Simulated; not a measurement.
# Se6Mn2Hf2Ag2, PBE: a self-consistent calculation at fixed positions

Program: an electronic-structure code (development build), plane waves with its own PAW datasets. The cell is a known structure type with other elements put in, at an estimated volume. It was generated, and needn't be a real material.

## Input

Lengths are in Å, energies in eV and positions fractional. Keys for the starting density, mixing and convergence are left out.

```yaml
crystal:
  lattice:
    - [7.911794, 0.0, 0.0]
    - [0.0, 3.708018, 0.0]
    - [-3.500286, 0.0, 8.895099]
  atoms:
    - { symbol: Se, position: [0.09686, 0.75, 0.86516] }
    - { symbol: Se, position: [0.90314, 0.25, 0.13484] }
    - { symbol: Mn, position: [0.74309, 0.25, 0.71155] }
    - { symbol: Mn, position: [0.25691, 0.75, 0.28845] }
    - { symbol: Se, position: [0.45401, 0.25, 0.1274] }
    - { symbol: Se, position: [0.54599, 0.75, 0.8726] }
    - { symbol: Hf, position: [0.69567, 0.75, 0.16492] }
    - { symbol: Hf, position: [0.30433, 0.25, 0.83508] }
    - { symbol: Se, position: [0.73584, 0.75, 0.4349] }
    - { symbol: Se, position: [0.26416, 0.25, 0.5651] }
    - { symbol: Ag, position: [0.07244, 0.75, 0.60204] }
    - { symbol: Ag, position: [0.92756, 0.25, 0.39796] }
kpoints:
  mp_grid: { grid: [3, 5, 2], shift: [0.5, 0.5, 0.0] }
magnetization:
  spin_polarized: false
scf:
  occupations: { method: fermi_dirac }
  lower_state_search: "off"
hamiltonian:
  pseudopotentials: { kind: paw }
  xc: pbe
basis:
  ecutwfc: 420
```

## Result

- Free energy: -87232.0815 eV per cell, -7269.3401 eV per atom (its zero depends on the PAW datasets)
- Energy extrapolated to zero smearing: -87231.5696 eV per cell
- Valence electrons: 216
- k-points at the start of the run: 12
- Spin: not polarised

Electrons near each atom are the smooth valence density's integral over a sphere (radii in Å: Se 1.40, Mn 1.40, Hf 1.40, Ag 1.40). The spheres may overlap, only waves up to 11 Å⁻¹ are summed, and the values aren't ionic charges.

| Atom | Electrons |
|---|---|
| Se 1 | 15.22 |
| Se 2 | 15.22 |
| Mn 3 | 13.70 |
| Mn 4 | 13.70 |
| Se 5 | 15.24 |
| Se 6 | 15.24 |
| Hf 7 | 24.28 |
| Hf 8 | 24.28 |
| Se 9 | 15.28 |
| Se 10 | 15.28 |
| Ag 11 | 18.51 |
| Ag 12 | 18.51 |

Long-wave Fourier components of the smooth valence density, as its integral over the cell times exp(-iG·r), in electrons:

| h k l | d, Å | Re | Im |
|---|---|---|---|
| 0 0 1 | 8.895 | 2.78 | 0.00 |
| 1 0 0 | 7.362 | 7.56 | 0.00 |
| 1 0 -1 | 7.088 | -73.5 | 0.00 |
| 1 0 1 | 4.864 | 4.59 | 0.00 |
| 1 0 -2 | 4.630 | -9.52 | 0.00 |
| 0 0 2 | 4.447 | -19.4 | 0.00 |
| 2 0 -1 | 3.951 | -1.43 | 0.00 |
| 2 0 0 | 3.681 | -30.8 | 0.00 |
| 2 0 -2 | 3.544 | 26.2 | 0.00 |
| 0 1 1 | 3.422 | 12.2 | 0.00 |
| 0 1 -1 | 3.422 | -12.2 | 0.00 |
| 1 1 0 | 3.312 | -17.5 | 0.00 |
| 1 -1 0 | 3.312 | 17.5 | 0.00 |
| 1 0 2 | 3.308 | 29.6 | 0.00 |

This state isn't known to be the ground state.
